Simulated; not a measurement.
# Te2Tm2, r2SCAN: a self-consistent calculation at fixed positions

Program: an electronic-structure code (development build), plane waves with its own PAW datasets. The cell matches entry 1527198 of the Crystallography Open Database, at 1.014 times its volume per atom.

## Input

Lengths are in Å, energies in eV and positions fractional. Keys for the starting density, mixing and convergence are left out.

```yaml
crystal:
  lattice:
    - [3.18782234, 3.18782234, 6.37564468]
    - [-3.18782234, 3.18782234, 0.0]
    - [3.18782234, 3.18782234, 0.0]
  atoms:
    - { symbol: Te, position: [0.0, 0.5, 0.5], spin: 0.0 }
    - { symbol: Te, position: [0.5, 0.0, 0.5], spin: 0.0 }
    - { symbol: Tm, position: [0.0, 0.0, 0.0], spin: 2.0 }
    - { symbol: Tm, position: [0.5, 0.5, 0.0], spin: -2.0 }
kpoints:
  mp_grid: { grid: [3, 4, 5], shift: [0.5, 0.0, 0.5] }
magnetization:
  spin_polarized: true
scf:
  occupations: { method: fermi_dirac }
hamiltonian:
  pseudopotentials: { kind: paw }
  xc: r2scan
basis:
  ecutwfc: 500
```

## Result

- Free energy: -39842.4042 eV per cell, -9960.6010 eV per atom (its zero depends on the PAW datasets)
- Energy extrapolated to zero smearing: -39842.3317 eV per cell
- Valence electrons: 78
- k-points at the start of the run: 24
- Spin: collinear
- Total spin moment of the cell: about 0.0 μB

Electrons near each atom are the smooth valence density's integral over a sphere (radii in Å: Te 1.40, Tm 1.40). The spheres may overlap, only waves up to 11 Å⁻¹ are summed, and the values aren't ionic charges. The spin moments are the program's own, from other spheres that don't overlap.

| Atom | Electrons | Spin moment, μB |
|---|---|---|
| Te 1 | 14.29 | 0.00 |
| Te 2 | 14.29 | 0.00 |
| Tm 3 | 20.78 | 1.23 |
| Tm 4 | 20.78 | -1.23 |

Long-wave Fourier components of the smooth valence density, as its integral over the cell times exp(-iG·r), in electrons:

| h k l | d, Å | Re | Im |
|---|---|---|---|
| 0 0 1 | 3.681 | 12.8 | 0.00 |
| 2 0 1 | 3.681 | 12.8 | 0.00 |
| 1 1 0 | 3.681 | 12.8 | 0.00 |
| 1 -1 0 | 3.681 | 12.8 | 0.00 |
| 1 -1 1 | 3.188 | 52.5 | 0.00 |
| 1 1 1 | 3.188 | 52.5 | 0.00 |
| 2 0 0 | 3.188 | 52.5 | 0.00 |
| 1 1 -1 | 2.254 | 39.9 | 0.00 |
| 2 0 2 | 2.254 | 40.0 | 0.00 |
| 3 1 1 | 2.254 | 39.9 | 0.00 |
| 3 -1 1 | 2.254 | 39.9 | 0.00 |
| 0 2 0 | 2.254 | 40.0 | 0.00 |
| 1 -1 -1 | 2.254 | 39.9 | 0.00 |
| 1 -1 2 | 1.922 | 11.4 | 0.00 |

This state isn't known to be the ground state. An open f shell has many self-consistent states, and a run often ends in a higher one.
